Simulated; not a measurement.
# AsY2, PBE: a self-consistent calculation at fixed positions

Program: an electronic-structure code (development build), plane waves with its own PAW datasets. The cell is a known structure type with other elements put in, at an estimated volume. It was generated, and needn't be a real material.

## Input

Lengths are in Å, energies in eV and positions fractional. Keys for the starting density, mixing and convergence are left out.

```yaml
crystal:
  lattice:
    - [1.940022, 3.360213, 0.0]
    - [-1.940022, 3.360213, 0.0]
    - [0.0, -2.240142, 6.409581]
  atoms:
    - { symbol: As, position: [0.0, 0.0, 0.0] }
    - { symbol: "Y", position: [0.25793, 0.25793, 0.77379] }
    - { symbol: "Y", position: [0.74207, 0.74207, 0.22621] }
kpoints:
  mp_grid: { grid: [5, 5, 3], shift: [0.0, 0.0, 0.0] }
magnetization:
  spin_polarized: false
scf:
  occupations: { method: fermi_dirac }
  lower_state_search: "off"
hamiltonian:
  pseudopotentials: { kind: paw }
  xc: pbe
basis:
  ecutwfc: 420
```

## Result

- Free energy: -12555.7338 eV per cell, -4185.2446 eV per atom (its zero depends on the PAW datasets)
- Energy extrapolated to zero smearing: -12555.6812 eV per cell
- Valence electrons: 37
- k-points at the start of the run: 24
- Spin: not polarised

Electrons near each atom are the smooth valence density's integral over a sphere (radii in Å: As 1.40, Y 1.40). The spheres may overlap, only waves up to 11 Å⁻¹ are summed, and the values aren't ionic charges.

| Atom | Electrons |
|---|---|
| As 1 | 14.62 |
| Y 2 | 8.98 |
| Y 3 | 8.98 |

Long-wave Fourier components of the smooth valence density, as its integral over the cell times exp(-iG·r), in electrons:

| h k l | d, Å | Re | Im |
|---|---|---|---|
| 0 0 1 | 6.410 | 16.3 | 0.00 |
| 0 1 0 | 3.310 | 10.1 | 0.00 |
| 1 1 -1 | 3.310 | 10.1 | 0.00 |
| 1 0 0 | 3.310 | 10.1 | 0.00 |
| 0 0 2 | 3.205 | -0.10 | 0.00 |
| 0 1 -1 | 3.172 | -0.50 | 0.00 |
| 1 1 0 | 3.172 | -0.50 | 0.00 |
| 1 0 -1 | 3.172 | -0.50 | 0.00 |
| 0 1 1 | 2.754 | 18.8 | 0.00 |
| 1 1 -2 | 2.754 | 18.8 | 0.00 |
| 1 0 1 | 2.754 | 18.8 | 0.00 |
| 0 1 -2 | 2.530 | 6.70 | 0.00 |
| 1 0 -2 | 2.530 | 6.70 | 0.00 |
| 1 1 1 | 2.530 | 6.70 | 0.00 |

This state isn't known to be the ground state.
